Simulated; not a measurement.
# Cu4Sb2Zr3, PBE: a self-consistent calculation at fixed positions

Program: an electronic-structure code (development build), plane waves with its own PAW datasets. The cell is a known structure type with other elements put in, then strained and with its atoms displaced. It was generated, and needn't be a real material.

## Input

Lengths are in Å, energies in eV and positions fractional. Keys for the starting density, mixing and convergence are left out.

```yaml
crystal:
  lattice:
    - [3.428538, 5.851249, 0.008065]
    - [-3.401366, 5.835562, -0.004749]
    - [0.008003, 0.001196, 4.223877]
  atoms:
    - { symbol: Cu, position: [0.003565, 0.984041, 0.470325] }
    - { symbol: Cu, position: [0.271191, 0.751746, 0.980381] }
    - { symbol: Cu, position: [0.738149, 0.007624, 0.980784] }
    - { symbol: Cu, position: [0.980536, 0.254809, 0.981093] }
    - { symbol: Sb, position: [0.349256, 0.320007, 0.979339] }
    - { symbol: Sb, position: [0.652919, 0.666071, 0.970251] }
    - { symbol: Zr, position: [0.572386, 0.399872, 0.514428] }
    - { symbol: Zr, position: [0.430117, 0.979923, 0.499068] }
    - { symbol: Zr, position: [0.995943, 0.572606, 0.498122] }
kpoints:
  mp_grid: { grid: [3, 3, 4], shift: [0.5, 0.5, 0.5] }
magnetization:
  spin_polarized: false
scf:
  occupations: { method: fermi_dirac }
  lower_state_search: "off"
hamiltonian:
  pseudopotentials: { kind: paw }
  xc: pbe
basis:
  ecutwfc: 420
```

## Result

- Free energy: -52022.9685 eV per cell, -5780.3298 eV per atom (its zero depends on the PAW datasets)
- Energy extrapolated to zero smearing: -52022.8817 eV per cell
- Valence electrons: 142
- k-points at the start of the run: 18
- Spin: not polarised

Electrons near each atom are the smooth valence density's integral over a sphere (radii in Å: Cu 1.40, Sb 1.40, Zr 1.40). The spheres may overlap, only waves up to 11 Å⁻¹ are summed, and the values aren't ionic charges.

| Atom | Electrons |
|---|---|
| Cu 1 | 18.42 |
| Cu 2 | 18.62 |
| Cu 3 | 18.59 |
| Cu 4 | 18.44 |
| Sb 5 | 13.48 |
| Sb 6 | 13.57 |
| Zr 7 | 10.05 |
| Zr 8 | 10.01 |
| Zr 9 | 9.90 |

Long-wave Fourier components of the smooth valence density, as its integral over the cell times exp(-iG·r), in electrons:

| h k l | d, Å | Re | Im |
|---|---|---|---|
| 1 0 0 | 5.909 | 8.82 | 2.35 |
| 0 1 0 | 5.885 | 16.0 | 0.18 |
| 1 1 0 | 5.843 | 17.1 | -0.97 |
| 0 0 1 | 4.224 | 30.5 | 7.07 |
| 1 0 1 | 3.442 | -9.93 | -1.82 |
| 0 1 -1 | 3.436 | -4.58 | 0.38 |
| 1 0 -1 | 3.430 | -7.87 | 5.90 |
| 0 1 1 | 3.427 | -4.00 | -5.57 |
| 1 1 1 | 3.424 | -1.62 | -5.48 |
| 1 1 -1 | 3.422 | -3.44 | -2.42 |
| 1 -1 0 | 3.415 | 5.96 | 18.4 |
| 2 1 0 | 3.391 | 9.42 | -19.8 |
| 1 2 0 | 3.377 | 16.3 | 19.6 |
| 2 0 0 | 2.954 | 7.39 | 4.80 |

This state isn't known to be the ground state.
